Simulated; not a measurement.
# Mg2Sb2Rb, BLYP: a self-consistent calculation at fixed positions

Program: an electronic-structure code (development build), plane waves with its own PAW datasets. The cell is a known structure type with other elements put in, at an estimated volume. It was generated, and needn't be a real material.

## Input

Lengths are in Å, energies in eV and positions fractional. Keys for the starting density, mixing and convergence are left out.

```yaml
crystal:
  lattice:
    - [2.409042, 4.172582, 0.0]
    - [-2.409042, 4.172582, 0.0]
    - [0.0, 0.0, 8.181652]
  atoms:
    - { symbol: Mg, position: [0.3333, 0.3334, 0.6247] }
    - { symbol: Mg, position: [0.6667, 0.6666, 0.3753] }
    - { symbol: Sb, position: [0.3333, 0.3334, 0.268] }
    - { symbol: Sb, position: [0.6667, 0.6666, 0.732] }
    - { symbol: Rb, position: [0.0, 0.0, 0.0] }
kpoints:
  mp_grid: { grid: [4, 4, 3], shift: [0.0, 0.0, 0.0] }
magnetization:
  spin_polarized: false
scf:
  occupations: { method: fermi_dirac, width: 0.0897 }
  lower_state_search: "off"
hamiltonian:
  pseudopotentials: { kind: paw }
  xc: blyp
basis:
  ecutwfc: 420
```

## Result

- Free energy: -20138.1289 eV per cell, -4027.6258 eV per atom (its zero depends on the PAW datasets)
- Energy extrapolated to zero smearing: -20138.0707 eV per cell
- Valence electrons: 59
- k-points at the start of the run: 17
- Spin: not polarised

Electrons near each atom are the smooth valence density's integral over a sphere (radii in Å: Mg 1.40, Sb 1.40, Rb 1.40). The spheres may overlap, only waves up to 11 Å⁻¹ are summed, and the values aren't ionic charges.

| Atom | Electrons |
|---|---|
| Mg 1 | 8.86 |
| Mg 2 | 8.86 |
| Sb 3 | 13.21 |
| Sb 4 | 13.21 |
| Rb 5 | 7.49 |

Long-wave Fourier components of the smooth valence density, as its integral over the cell times exp(-iG·r), in electrons:

| h k l | d, Å | Re | Im |
|---|---|---|---|
| 0 0 1 | 8.182 | -8.47 | 0.00 |
| 0 1 0 | 4.173 | -13.5 | 0.00 |
| 1 0 0 | 4.173 | -13.5 | 0.00 |
| 1 1 0 | 4.173 | -13.5 | 0.00 |
| 0 0 2 | 4.091 | -15.9 | 0.00 |
| 0 1 1 | 3.717 | 3.29 | 0.00 |
| 0 1 -1 | 3.717 | 20.6 | 0.00 |
| 1 0 1 | 3.717 | 3.28 | 0.00 |
| 1 0 -1 | 3.717 | 20.6 | 0.00 |
| 1 1 1 | 3.717 | 20.6 | 0.00 |
| 1 1 -1 | 3.717 | 3.28 | 0.00 |
| 0 1 2 | 2.921 | 3.75 | 0.00 |
| 0 1 -2 | 2.921 | 21.2 | 0.00 |
| 1 0 2 | 2.921 | 3.74 | 0.00 |

This state isn't known to be the ground state.
